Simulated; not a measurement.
# SeCsRb2F6, r2SCAN: a self-consistent calculation at fixed positions

Program: an electronic-structure code (development build), plane waves with its own PAW datasets. The cell is a known structure type with other elements put in, at an estimated volume, with no exact symmetry. It was generated, and needn't be a real material.

## Input

Lengths are in Å, energies in eV and positions fractional. Keys for the starting density, mixing and convergence are left out.

```yaml
crystal:
  lattice:
    - [0.12668097, 4.81431199, 4.67733701]
    - [4.63732723, 0.28934093, 4.51467706]
    - [4.73243259, 4.74675739, 0.19423557]
  atoms:
    - { symbol: Se, position: [0.007278, 0.015828, 0.984435] }
    - { symbol: Cs, position: [0.529273, 0.486949, 0.469541] }
    - { symbol: Rb, position: [0.263207, 0.256934, 0.250305] }
    - { symbol: Rb, position: [0.693163, 0.763057, 0.771827] }
    - { symbol: F, position: [0.753783, 0.246958, 0.222285] }
    - { symbol: F, position: [0.254875, 0.708709, 0.258068] }
    - { symbol: F, position: [0.220792, 0.804121, 0.759964] }
    - { symbol: F, position: [0.820208, 0.190209, 0.769329] }
    - { symbol: F, position: [0.201889, 0.239484, 0.771073] }
    - { symbol: F, position: [0.753406, 0.789102, 0.222832] }
kpoints:
  mp_grid: { grid: [4, 4, 4], shift: [0.5, 0.0, 0.5] }
magnetization:
  spin_polarized: false
scf:
  occupations: { method: fermi_dirac, width: 0.0533 }
  lower_state_search: "off"
hamiltonian:
  pseudopotentials: { kind: paw }
  xc: r2scan
basis:
  ecutwfc: 500
```

## Result

- Free energy: -22580.9313 eV per cell, -2258.0931 eV per atom (its zero depends on the PAW datasets)
- Energy extrapolated to zero smearing: -22580.9065 eV per cell
- Valence electrons: 85
- k-points at the start of the run: 32
- Spin: not polarised

Electrons near each atom are the smooth valence density's integral over a sphere (radii in Å: Se 1.40, Cs 1.40, Rb 1.40, F 0.96). The spheres may overlap, only waves up to 11 Å⁻¹ are summed, and the values aren't ionic charges.

| Atom | Electrons |
|---|---|
| Se 1 | 15.22 |
| Cs 2 | 6.93 |
| Rb 3 | 7.44 |
| Rb 4 | 7.44 |
| F 5 | 6.74 |
| F 6 | 6.73 |
| F 7 | 6.70 |
| F 8 | 6.73 |
| F 9 | 6.73 |
| F 10 | 6.71 |

Long-wave Fourier components of the smooth valence density, as its integral over the cell times exp(-iG·r), in electrons:

| h k l | d, Å | Re | Im |
|---|---|---|---|
| 1 1 1 | 5.526 | 16.4 | -1.16 |
| 1 0 0 | 5.332 | 10.6 | -0.11 |
| 0 0 1 | 5.220 | 12.3 | -0.04 |
| 0 1 0 | 5.081 | 12.6 | -1.97 |
| 1 0 1 | 4.621 | 19.9 | 7.53 |
| 0 1 1 | 4.617 | 19.2 | 6.38 |
| 1 1 0 | 4.489 | 19.6 | -3.81 |
| 2 1 1 | 3.353 | 14.1 | 0.68 |
| 1 1 2 | 3.347 | 13.6 | 2.47 |
| 1 2 1 | 3.225 | 12.9 | 4.14 |
| 1 0 -1 | 3.212 | 11.9 | -4.20 |
| 1 -1 0 | 3.192 | 13.7 | 7.16 |
| 0 1 -1 | 3.101 | 12.6 | -7.90 |
| 2 1 2 | 2.882 | 5.28 | 1.75 |

This state isn't known to be the ground state.
